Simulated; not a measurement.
# VRh2Sn, PBE: a self-consistent calculation at fixed positions

Program: an electronic-structure code (development build), plane waves with its own PAW datasets. The cell is a known structure type with other elements put in, at an estimated volume. It was generated, and needn't be a real material.

## Input

Lengths are in Å, energies in eV and positions fractional. Keys for the starting density, mixing and convergence are left out.

```yaml
crystal:
  lattice:
    - [0.0, 3.115608, 3.115608]
    - [3.115608, 0.0, 3.115608]
    - [3.115608, 3.115608, 0.0]
  atoms:
    - { symbol: V, position: [0.5, 0.5, 0.5] }
    - { symbol: Rh, position: [0.25, 0.25, 0.25] }
    - { symbol: Rh, position: [0.75, 0.75, 0.75] }
    - { symbol: Sn, position: [0.0, 0.0, 0.0] }
kpoints:
  mp_grid: { grid: [5, 5, 5], shift: [0.0, 0.0, 0.0] }
magnetization:
  spin_polarized: false
scf:
  occupations: { method: fermi_dirac, width: 0.0439 }
  lower_state_search: "off"
hamiltonian:
  pseudopotentials: { kind: paw }
  xc: pbe
basis:
  ecutwfc: 420
```

## Result

- Free energy: -21743.3676 eV per cell, -5435.8419 eV per atom (its zero depends on the PAW datasets)
- Energy extrapolated to zero smearing: -21743.3368 eV per cell
- Valence electrons: 61
- k-points at the start of the run: 10
- Spin: not polarised

Electrons near each atom are the smooth valence density's integral over a sphere (radii in Å: V 1.40, Rh 1.40, Sn 1.40). The spheres may overlap, only waves up to 11 Å⁻¹ are summed, and the values aren't ionic charges.

| Atom | Electrons |
|---|---|
| V 1 | 12.19 |
| Rh 2 | 16.46 |
| Rh 3 | 16.46 |
| Sn 4 | 12.58 |

Long-wave Fourier components of the smooth valence density, as the integral over the cell of the density times exp(-iG·r), in electrons:

| h k l | d, Å | Re | Im |
|---|---|---|---|
| 0 1 1 | 3.116 | -5.22 | 0.00 |
| 1 0 1 | 3.116 | -5.22 | 0.00 |
| 1 1 0 | 3.116 | -5.22 | 0.00 |
| 1 -1 0 | 2.203 | 27.5 | 0.00 |
| 0 1 -1 | 2.203 | 27.5 | 0.00 |
| 1 0 -1 | 2.203 | 27.5 | 0.00 |
| 1 1 2 | 2.203 | 27.5 | 0.00 |
| 1 2 1 | 2.203 | 27.5 | 0.00 |
| 2 1 1 | 2.203 | 27.5 | 0.00 |
| 1 -1 1 | 1.879 | -0.46 | 0.00 |
| 1 -1 -1 | 1.879 | -0.46 | 0.00 |
| 0 1 2 | 1.879 | -0.46 | 0.00 |
| 0 2 1 | 1.879 | -0.46 | 0.00 |
| 1 0 2 | 1.879 | -0.46 | 0.00 |

This state isn't known to be the ground state.
